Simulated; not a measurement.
# Ti4Te6Hf2, PBEsol: a self-consistent calculation at fixed positions

Program: an electronic-structure code (development build), plane waves with its own PAW datasets. The cell is a known structure type with other elements put in, at an estimated volume. It was generated, and needn't be a real material.

## Input

Lengths are in Å, energies in eV and positions fractional. Keys for the starting density, mixing and convergence are left out.

```yaml
crystal:
  lattice:
    - [0.0, 4.05135503, 0.0]
    - [10.08741304, -2.02567702, 0.0]
    - [0.898823, 0.0, -7.15505779]
  atoms:
    - { symbol: Ti, position: [0.95292, 0.90584, 0.15249] }
    - { symbol: Ti, position: [0.04708, 0.09416, 0.84751] }
    - { symbol: Te, position: [0.41779, 0.83558, 0.36739] }
    - { symbol: Te, position: [0.58221, 0.16442, 0.63261] }
    - { symbol: Te, position: [0.24833, 0.49666, 0.78522] }
    - { symbol: Te, position: [0.75167, 0.50334, 0.21478] }
    - { symbol: Ti, position: [0.28786, 0.57572, 0.42929] }
    - { symbol: Ti, position: [0.71214, 0.42428, 0.57071] }
    - { symbol: Te, position: [0.91672, 0.83344, 0.82037] }
    - { symbol: Te, position: [0.08328, 0.16656, 0.17963] }
    - { symbol: Hf, position: [0.35375, 0.7075, 0.05456] }
    - { symbol: Hf, position: [0.64625, 0.2925, 0.94544] }
kpoints:
  mp_grid: { grid: [5, 2, 3], shift: [0.0, 0.5, 0.5] }
magnetization:
  spin_polarized: false
scf:
  occupations: { method: gaussian, width: 0.158 }
  lower_state_search: "off"
hamiltonian:
  pseudopotentials: { kind: paw }
  xc: pbesol
basis:
  ecutwfc: 420
```

## Result

- Free energy: -82504.5815 eV per cell, -6875.3818 eV per atom (its zero depends on the PAW datasets)
- Energy extrapolated to zero smearing: -82504.4807 eV per cell
- Valence electrons: 196
- k-points at the start of the run: 15
- Spin: not polarised

Electrons near each atom are the smooth valence density's integral over a sphere (radii in Å: Ti 1.40, Te 1.40, Hf 1.40). The spheres may overlap, only waves up to 11 Å⁻¹ are summed, and the values aren't ionic charges.

| Atom | Electrons |
|---|---|
| Ti 1 | 11.20 |
| Ti 2 | 11.20 |
| Te 3 | 14.40 |
| Te 4 | 14.40 |
| Te 5 | 14.34 |
| Te 6 | 14.34 |
| Ti 7 | 11.23 |
| Ti 8 | 11.23 |
| Te 9 | 14.32 |
| Te 10 | 14.32 |
| Hf 11 | 24.14 |
| Hf 12 | 24.14 |

Long-wave Fourier components of the smooth valence density, as its integral over the cell times exp(-iG·r), in electrons:

| h k l | d, Å | Re | Im |
|---|---|---|---|
| 0 1 0 | 10.009 | -14.0 | 0.00 |
| 0 0 1 | 7.155 | 37.2 | 0.00 |
| 0 1 1 | 6.198 | 30.9 | 0.00 |
| 0 1 -1 | 5.505 | -19.1 | 0.00 |
| 0 2 0 | 5.004 | -18.6 | 0.00 |
| 0 2 1 | 4.364 | -35.9 | 0.00 |
| 1 0 0 | 3.971 | -11.7 | 0.00 |
| 1 -1 0 | 3.971 | -11.7 | 0.00 |
| 0 2 -1 | 3.880 | -26.8 | 0.00 |
| 0 0 2 | 3.578 | -0.57 | 0.00 |
| 0 1 2 | 3.510 | -16.1 | 0.00 |
| 1 0 1 | 3.509 | 1.16 | 0.00 |
| 1 -1 -1 | 3.509 | 1.16 | 0.00 |
| 1 -2 0 | 3.463 | 55.0 | 0.00 |

This state isn't known to be the ground state.
